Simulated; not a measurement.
# Mg2Fe4O8, PBE +U: a self-consistent calculation at fixed positions

Program: an electronic-structure code (development build), plane waves with its own PAW datasets. The cell matches entry 1011245 of the Crystallography Open Database, at 0.996 times its volume per atom.

## Input

Lengths are in Å, energies in eV and positions fractional. Keys for the starting density, mixing and convergence are left out.

```yaml
crystal:
  lattice:
    - [0.0, 4.17461555, 4.17461555]
    - [4.17461555, 0.0, 4.17461555]
    - [4.17461555, 4.17461555, 0.0]
  atoms:
    - { symbol: Mg, position: [0.0, 0.0, 0.0], spin: 0.6 }
    - { symbol: Mg, position: [0.25, 0.25, 0.25], spin: 0.6 }
    - { symbol: Fe, position: [0.625, 0.625, 0.625], spin: 3.96 }
    - { symbol: Fe, position: [0.125, 0.625, 0.625], spin: -3.96 }
    - { symbol: Fe, position: [0.625, 0.625, 0.125], spin: -3.96 }
    - { symbol: Fe, position: [0.625, 0.125, 0.625], spin: 3.96 }
    - { symbol: O, position: [0.375, 0.375, 0.375], spin: 0.6 }
    - { symbol: O, position: [0.375, 0.875, 0.875], spin: 0.6 }
    - { symbol: O, position: [0.375, 0.375, 0.875], spin: 0.6 }
    - { symbol: O, position: [0.875, 0.375, 0.875], spin: 0.6 }
    - { symbol: O, position: [0.875, 0.375, 0.375], spin: 0.6 }
    - { symbol: O, position: [0.875, 0.875, 0.875], spin: 0.6 }
    - { symbol: O, position: [0.375, 0.875, 0.375], spin: 0.6 }
    - { symbol: O, position: [0.875, 0.875, 0.375], spin: 0.6 }
kpoints:
  mp_grid: { grid: [4, 4, 4], shift: [0.0, 0.0, 0.0] }
magnetization:
  spin_polarized: true
scf:
  occupations: { method: fermi_dirac }
  lower_state_search: "off"
hamiltonian:
  pseudopotentials: { kind: paw }
  xc: pbe
  hubbard:
    projectors: all-electron-ortho-atomic
    sites: [{ species: Fe, l: d, u_eff: 2.17 }]
basis:
  ecutwfc: 420
```

## Result

- Free energy: -26305.8741 eV per cell, -1878.9910 eV per atom (its zero depends on the PAW datasets)
- Valence electrons: 132
- Spin: collinear
- Total spin moment of the cell: about 0.0 μB

Electrons near each atom are the smooth valence density's integral over a sphere (radii in Å: Mg 1.40, Fe 1.40, O 0.95). The spheres may overlap, only waves up to 11 Å⁻¹ are summed, and the values aren't ionic charges. The spin moments are the program's own, from other spheres that don't overlap.

| Atom | Electrons | Spin moment, μB |
|---|---|---|
| Mg 1 | 11.04 | 0.00 |
| Mg 2 | 11.04 | 0.00 |
| Fe 3 | 15.51 | 3.89 |
| Fe 4 | 15.51 | -3.89 |
| Fe 5 | 15.51 | -3.89 |
| Fe 6 | 15.51 | 3.89 |
| O 7 | 5.73 | -0.11 |
| O 8 | 5.73 | 0.11 |
| O 9 | 5.73 | 0.11 |
| O 10 | 5.73 | -0.11 |
| O 11 | 5.73 | 0.11 |
| O 12 | 5.73 | -0.11 |
| O 13 | 5.73 | -0.11 |
| O 14 | 5.73 | 0.11 |

Long-wave Fourier components of the smooth valence density, as its integral over the cell times exp(-iG·r), in electrons:

| h k l | d, Å | Re | Im |
|---|---|---|---|
| 0 0 1 | 4.820 | -10.7 | 10.7 |
| 0 1 0 | 4.820 | -10.7 | 10.7 |
| 1 0 0 | 4.820 | -10.7 | 10.7 |
| 1 1 1 | 4.820 | -10.7 | -10.7 |
| 0 1 -1 | 2.952 | 14.1 | 0.00 |
| 1 0 -1 | 2.952 | 14.1 | 0.00 |
| 1 1 2 | 2.952 | 14.1 | 0.00 |
| 1 2 1 | 2.952 | 14.1 | 0.00 |
| 1 -1 0 | 2.952 | 14.1 | 0.00 |
| 2 1 1 | 2.952 | 14.1 | 0.00 |
| 0 1 2 | 2.517 | 20.8 | 20.8 |
| 0 2 1 | 2.517 | 20.8 | 20.8 |
| 1 0 2 | 2.517 | 20.8 | 20.8 |
| 1 1 -1 | 2.517 | 20.8 | -20.8 |

This state isn't known to be the ground state.
